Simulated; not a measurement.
# Cs2Zn8As6, PBE: a self-consistent calculation at fixed positions

Program: an electronic-structure code (development build), plane waves with its own PAW datasets. The cell is a slab in vacuum. It was generated, and needn't be a real material.

## Input

Lengths are in Å, energies in eV and positions fractional. Keys for the starting density, mixing and convergence are left out.

```yaml
crystal:
  lattice:
    - [10.354522, 0.0, 0.0]
    - [0.024021, -4.177796, 0.0]
    - [0.0, 0.0, 21.432589]
  atoms:
    - { symbol: Cs, position: [0.502384, 0.004201, 0.051763] }
    - { symbol: Cs, position: [0.500827, 0.940268, 0.247311] }
    - { symbol: Zn, position: [0.848201, 0.986892, 0.148533] }
    - { symbol: Zn, position: [0.851087, 0.946954, 0.348751] }
    - { symbol: Zn, position: [0.84567, 0.475351, 0.051454] }
    - { symbol: Zn, position: [0.850994, 0.461585, 0.253192] }
    - { symbol: Zn, position: [0.160811, 0.983177, 0.150003] }
    - { symbol: Zn, position: [0.164163, 0.944805, 0.350061] }
    - { symbol: Zn, position: [0.15167, 0.476132, 0.051214] }
    - { symbol: Zn, position: [0.163075, 0.459177, 0.249651] }
    - { symbol: As, position: [0.709849, 0.486135, 0.153219] }
    - { symbol: As, position: [0.717283, 0.442573, 0.350686] }
    - { symbol: As, position: [0.28651, 0.478161, 0.150235] }
    - { symbol: As, position: [0.297035, 0.437618, 0.349947] }
    - { symbol: As, position: [0.006728, 0.986366, 0.049234] }
    - { symbol: As, position: [0.998928, 0.967083, 0.249925] }
kpoints:
  mp_grid: { grid: [2, 4, 1], shift: [0.5, 0.5, 0.0] }
magnetization:
  spin_polarized: false
scf:
  occupations: { method: fermi_dirac }
  lower_state_search: "off"
hamiltonian:
  pseudopotentials: { kind: paw }
  xc: pbe
basis:
  ecutwfc: 420
```

## Result

- Free energy: -67032.1708 eV per cell, -4189.5107 eV per atom (its zero depends on the PAW datasets)
- Energy extrapolated to zero smearing: -67032.1278 eV per cell
- Valence electrons: 204
- k-points at the start of the run: 4
- Spin: not polarised

Electrons near each atom are the smooth valence density's integral over a sphere (radii in Å: Cs 1.40, Zn 1.40, As 1.40). The spheres may overlap, only waves up to 11 Å⁻¹ are summed, and the values aren't ionic charges.

| Atom | Electrons |
|---|---|
| Cs 1 | 6.69 |
| Cs 2 | 6.72 |
| Zn 3 | 11.24 |
| Zn 4 | 11.17 |
| Zn 5 | 11.08 |
| Zn 6 | 11.29 |
| Zn 7 | 11.30 |
| Zn 8 | 11.13 |
| Zn 9 | 11.16 |
| Zn 10 | 11.25 |
| As 11 | 14.09 |
| As 12 | 13.97 |
| As 13 | 14.18 |
| As 14 | 13.96 |
| As 15 | 14.07 |
| As 16 | 14.21 |

Long-wave Fourier components of the smooth valence density, as its integral over the cell times exp(-iG·r), in electrons:

| h k l | d, Å | Re | Im |
|---|---|---|---|
| 0 0 1 | 21.433 | 44.7 | -149 |
| 0 0 2 | 10.716 | -41.6 | -27.0 |
| 1 0 0 | 10.354 | 50.5 | -1.52 |
| 1 0 1 | 9.323 | 17.9 | -35.1 |
| 1 0 -1 | 9.323 | 19.9 | 33.5 |
| 1 0 2 | 7.446 | -7.30 | -11.2 |
| 1 0 -2 | 7.446 | -5.63 | 11.2 |
| 0 0 3 | 7.144 | 24.8 | -22.5 |
| 1 0 3 | 5.880 | 11.5 | 0.34 |
| 1 0 -3 | 5.880 | 12.6 | 0.33 |
| 0 0 4 | 5.358 | -24.0 | -38.3 |
| 2 0 0 | 5.177 | -39.1 | 2.17 |
| 2 0 1 | 5.032 | 13.6 | 32.3 |
| 2 0 -1 | 5.032 | 8.53 | -38.2 |

This state isn't known to be the ground state.
